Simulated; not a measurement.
# Pt3Sc, r2SCAN: a self-consistent calculation at fixed positions

Program: an electronic-structure code (development build), plane waves with its own PAW datasets. The cell is a known structure type with other elements put in, at an estimated volume, with no exact symmetry. It was generated, and needn't be a real material.

## Input

Lengths are in Å, energies in eV and positions fractional. Keys for the starting density, mixing and convergence are left out.

```yaml
crystal:
  lattice:
    - [3.89864883, 0.08440941, 0.0004713]
    - [0.08440941, 3.93805908, -0.06259885]
    - [0.0004713, -0.06259885, 4.00718446]
  atoms:
    - { symbol: Pt, position: [0.993481, 0.490083, 0.465826] }
    - { symbol: Pt, position: [0.4994, 0.992007, 0.506518] }
    - { symbol: Pt, position: [0.491857, 0.484125, 0.979227] }
    - { symbol: Sc, position: [0.989697, 0.007982, 0.980355] }
kpoints:
  mp_grid: { grid: [5, 5, 5], shift: [0.0, 0.0, 0.0] }
magnetization:
  spin_polarized: false
scf:
  occupations: { method: methfessel_paxton, width: 0.0272 }
  lower_state_search: "off"
hamiltonian:
  pseudopotentials: { kind: paw }
  xc: r2scan
basis:
  ecutwfc: 500
```

## Result

- Free energy: -39755.2372 eV per cell, -9938.8093 eV per atom (its zero depends on the PAW datasets)
- Energy extrapolated to zero smearing: -39755.2372 eV per cell
- Valence electrons: 65
- k-points at the start of the run: 63
- Spin: not polarised

Electrons near each atom are the smooth valence density's integral over a sphere (radii in Å: Pt 1.40, Sc 1.40). The spheres may overlap, only waves up to 11 Å⁻¹ are summed, and the values aren't ionic charges.

| Atom | Electrons |
|---|---|
| Pt 1 | 17.20 |
| Pt 2 | 17.20 |
| Pt 3 | 17.20 |
| Sc 4 | 9.86 |

Long-wave Fourier components of the smooth valence density, as its integral over the cell times exp(-iG·r), in electrons:

| h k l | d, Å | Re | Im |
|---|---|---|---|
| 0 0 1 | 4.006 | -5.51 | 0.40 |
| 0 1 0 | 3.934 | -5.53 | -1.89 |
| 1 0 0 | 3.896 | -5.57 | 0.32 |
| 0 1 -1 | 2.852 | -4.51 | -3.28 |
| 1 1 0 | 2.830 | -4.36 | 0.01 |
| 1 0 1 | 2.795 | -3.87 | -3.68 |
| 1 0 -1 | 2.791 | -4.09 | 2.68 |
| 0 1 1 | 2.764 | -4.34 | 0.79 |
| 1 -1 0 | 2.710 | -4.14 | 0.86 |
| 1 1 -1 | 2.335 | 29.2 | -0.50 |
| 1 1 1 | 2.288 | 27.7 | 5.42 |
| 1 -1 1 | 2.269 | 27.8 | 2.57 |
| 1 -1 -1 | 2.222 | 27.0 | -3.20 |
| 0 0 2 | 2.003 | 22.3 | 4.77 |

This state isn't known to be the ground state.
